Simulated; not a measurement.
# Ca, a composed functional: a self-consistent calculation at fixed positions

Program: an electronic-structure code (development build), plane waves with its own PAW datasets. The cell matches entry 9011033 of the Crystallography Open Database, at 0.999 times its volume per atom.

## Input

Lengths are in Å, energies in eV and positions fractional. Keys for the starting density, mixing and convergence are left out.

```yaml
crystal:
  lattice:
    - [0.0, 2.79293123, 2.79293123]
    - [2.79293123, 0.0, 2.79293123]
    - [2.79293123, 2.79293123, 0.0]
  atoms:
    - { symbol: Ca, position: [0.0, 0.0, 0.0] }
kpoints:
  mp_grid: { grid: [6, 6, 6], shift: [0.0, 0.0, 0.0] }
magnetization:
  spin_polarized: false
scf:
  occupations: { method: fermi_dirac }
  lower_state_search: "off"
hamiltonian:
  pseudopotentials: { kind: paw }
  xc: { exchange: { rpbe: 0.69, pbe: 0.31 }, correlation: pbe }
basis:
  ecutwfc: 420
```

## Result

- Free energy: -1819.8706 eV per cell, -1819.8706 eV per atom (its zero depends on the PAW datasets)
- Energy extrapolated to zero smearing: -1819.8430 eV per cell
- Valence electrons: 10
- k-points at the start of the run: 16
- Spin: not polarised

Electrons near each atom are the smooth valence density's integral over a sphere (radii in Å: Ca 1.40). The spheres may overlap, only waves up to 11 Å⁻¹ are summed, and the values aren't ionic charges.

| Atom | Electrons |
|---|---|
| Ca 1 | 8.32 |

Long-wave Fourier components of the smooth valence density, as its integral over the cell times exp(-iG·r), in electrons:

| h k l | d, Å | Re | Im |
|---|---|---|---|
| 0 0 1 | 3.225 | 5.81 | 0.00 |
| 0 1 0 | 3.225 | 5.81 | 0.00 |
| 1 0 0 | 3.225 | 5.81 | 0.00 |
| 1 1 1 | 3.225 | 5.81 | 0.00 |
| 0 1 1 | 2.793 | 5.28 | 0.00 |
| 1 0 1 | 2.793 | 5.28 | 0.00 |
| 1 1 0 | 2.793 | 5.28 | 0.00 |
| 0 1 -1 | 1.975 | 3.57 | 0.00 |
| 1 0 -1 | 1.975 | 3.57 | 0.00 |
| 1 1 2 | 1.975 | 3.57 | 0.00 |
| 1 2 1 | 1.975 | 3.57 | 0.00 |
| 1 -1 0 | 1.975 | 3.57 | 0.00 |
| 2 1 1 | 1.975 | 3.57 | 0.00 |
| 0 1 2 | 1.684 | 2.66 | 0.00 |

This state isn't known to be the ground state.
